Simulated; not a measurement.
# LaHg3, BLYP: a self-consistent calculation at fixed positions

Program: an electronic-structure code (development build), plane waves with its own PAW datasets. The cell is a known structure type with other elements put in, then strained and with its atoms displaced. It was generated, and needn't be a real material.

## Input

Lengths are in Å, energies in eV and positions fractional. Keys for the starting density, mixing and convergence are left out.

```yaml
crystal:
  lattice:
    - [4.808113, 0.028497, 0.007483]
    - [0.028497, 4.816318, 0.003923]
    - [0.007483, 0.003923, 4.766855]
  atoms:
    - { symbol: La, position: [0.979931, 0.955992, 0.01074] }
    - { symbol: Hg, position: [0.007439, 0.509653, 0.525864] }
    - { symbol: Hg, position: [0.581087, 0.015823, 0.473359] }
    - { symbol: Hg, position: [0.387435, 0.53932, 0.971168] }
kpoints:
  mp_grid: { grid: [4, 4, 4], shift: [0.5, 0.5, 0.0] }
magnetization:
  spin_polarized: false
scf:
  occupations: { method: fermi_dirac }
  lower_state_search: "off"
hamiltonian:
  pseudopotentials: { kind: paw }
  xc: blyp
basis:
  ecutwfc: 420
```

## Result

- Free energy: -47792.2047 eV per cell, -11948.0512 eV per atom (its zero depends on the PAW datasets)
- Energy extrapolated to zero smearing: -47792.1474 eV per cell
- Valence electrons: 71
- k-points at the start of the run: 32
- Spin: not polarised

Electrons near each atom are the smooth valence density's integral over a sphere (radii in Å: La 1.40, Hg 1.40). The spheres may overlap, only waves up to 11 Å⁻¹ are summed, and the values aren't ionic charges.

| Atom | Electrons |
|---|---|
| La 1 | 8.26 |
| Hg 2 | 18.65 |
| Hg 3 | 18.63 |
| Hg 4 | 18.68 |

Long-wave Fourier components of the smooth valence density, as its integral over the cell times exp(-iG·r), in electrons:

| h k l | d, Å | Re | Im |
|---|---|---|---|
| 0 1 0 | 4.816 | -9.24 | 5.37 |
| 1 0 0 | 4.808 | -3.46 | -2.52 |
| 0 0 1 | 4.767 | -9.25 | 2.37 |
| 1 1 0 | 3.423 | -8.22 | 17.5 |
| 0 1 1 | 3.391 | -9.32 | -2.04 |
| 1 0 1 | 3.390 | -4.34 | -12.2 |
| 0 1 -1 | 3.385 | -7.54 | 12.4 |
| 1 -1 0 | 3.383 | -13.7 | 15.8 |
| 1 0 -1 | 3.380 | -10.1 | -16.2 |
| 1 1 1 | 2.785 | 34.5 | -0.02 |
| 1 1 -1 | 2.776 | 34.2 | -2.79 |
| 1 -1 1 | 2.760 | 30.9 | 5.30 |
| 1 -1 -1 | 2.757 | 32.7 | 3.54 |
| 0 2 0 | 2.408 | 30.7 | -6.61 |

This state isn't known to be the ground state.
